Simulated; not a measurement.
# Sr3Sb4Li4, r2SCAN: a self-consistent calculation at fixed positions

Program: an electronic-structure code (development build), plane waves with its own PAW datasets. The cell is a slab in vacuum. It was generated, and needn't be a real material.

## Input

Lengths are in Å, energies in eV and positions fractional. Keys for the starting density, mixing and convergence are left out.

```yaml
crystal:
  lattice:
    - [4.89387, 0.0, 0.0]
    - [2.524905, -9.015714, 0.0]
    - [0.0, 0.0, 23.65942213]
  atoms:
    - { symbol: Sr, position: [0.533955, 0.878436, 0.46031195] }
    - { symbol: Sb, position: [0.112948, 0.771451, 0.53423217] }
    - { symbol: Sb, position: [0.008478, 0.958827, 0.3592649] }
    - { symbol: Sb, position: [0.339397, 0.218957, 0.53130945] }
    - { symbol: Sb, position: [0.745711, 0.53837, 0.38797313] }
    - { symbol: Sr, position: [0.492606, 0.907093, 0.6407351] }
    - { symbol: Sr, position: [0.752497, 0.500915, 0.56581754] }
    - { symbol: Li, position: [0.922298, 0.096939, 0.57496861] }
    - { symbol: Li, position: [0.254757, 0.501662, 0.456181] }
    - { symbol: Li, position: [0.881572, 0.254964, 0.45331723] }
    - { symbol: Li, position: [0.304749, 0.312151, 0.63973958] }
kpoints:
  mp_grid: { grid: [4, 2, 1], shift: [0.0, 0.5, 0.0] }
magnetization:
  spin_polarized: false
scf:
  occupations: { method: fermi_dirac, width: 0.0124 }
  lower_state_search: "off"
hamiltonian:
  pseudopotentials: { kind: paw }
  xc: r2scan
efield:
  axis: 3
  dipole_correction: true
basis:
  ecutwfc: 500
```

## Result

- Free energy: -37484.1989 eV per cell, -3407.6544 eV per atom (its zero depends on the PAW datasets)
- Energy extrapolated to zero smearing: -37484.1959 eV per cell
- Valence electrons: 102
- k-points at the start of the run: 4
- Spin: not polarised

Electrons near each atom are the smooth valence density's integral over a sphere (radii in Å: Sr 1.40, Sb 1.40, Li 1.40). The spheres may overlap, only waves up to 11 Å⁻¹ are summed, and the values aren't ionic charges.

| Atom | Electrons |
|---|---|
| Sr 1 | 8.02 |
| Sb 2 | 13.15 |
| Sb 3 | 12.85 |
| Sb 4 | 13.17 |
| Sb 5 | 12.93 |
| Sr 6 | 7.92 |
| Sr 7 | 7.96 |
| Li 8 | 2.55 |
| Li 9 | 2.49 |
| Li 10 | 2.43 |
| Li 11 | 2.44 |

Long-wave Fourier components of the smooth valence density, as its integral over the cell times exp(-iG·r), in electrons:

| h k l | d, Å | Re | Im |
|---|---|---|---|
| 0 0 1 | 23.659 | -84.7 | -4.08 |
| 0 0 2 | 11.830 | 44.7 | 3.27 |
| 0 1 0 | 9.016 | 7.79 | 11.3 |
| 0 1 1 | 8.425 | 0.29 | -7.49 |
| 0 1 -1 | 8.425 | -8.45 | -9.11 |
| 0 0 3 | 7.886 | -6.63 | 4.17 |
| 0 1 2 | 7.171 | -9.54 | -0.43 |
| 0 1 -2 | 7.171 | 3.43 | 3.50 |
| 0 1 3 | 5.936 | 11.3 | 7.10 |
| 0 1 -3 | 5.936 | 0.02 | 1.49 |
| 0 0 4 | 5.915 | -10.8 | -15.3 |
| 0 1 4 | 4.946 | -2.88 | -7.50 |
| 0 1 -4 | 4.946 | 3.01 | -3.69 |
| 1 1 0 | 4.733 | -2.40 | -9.45 |

This state isn't known to be the ground state.
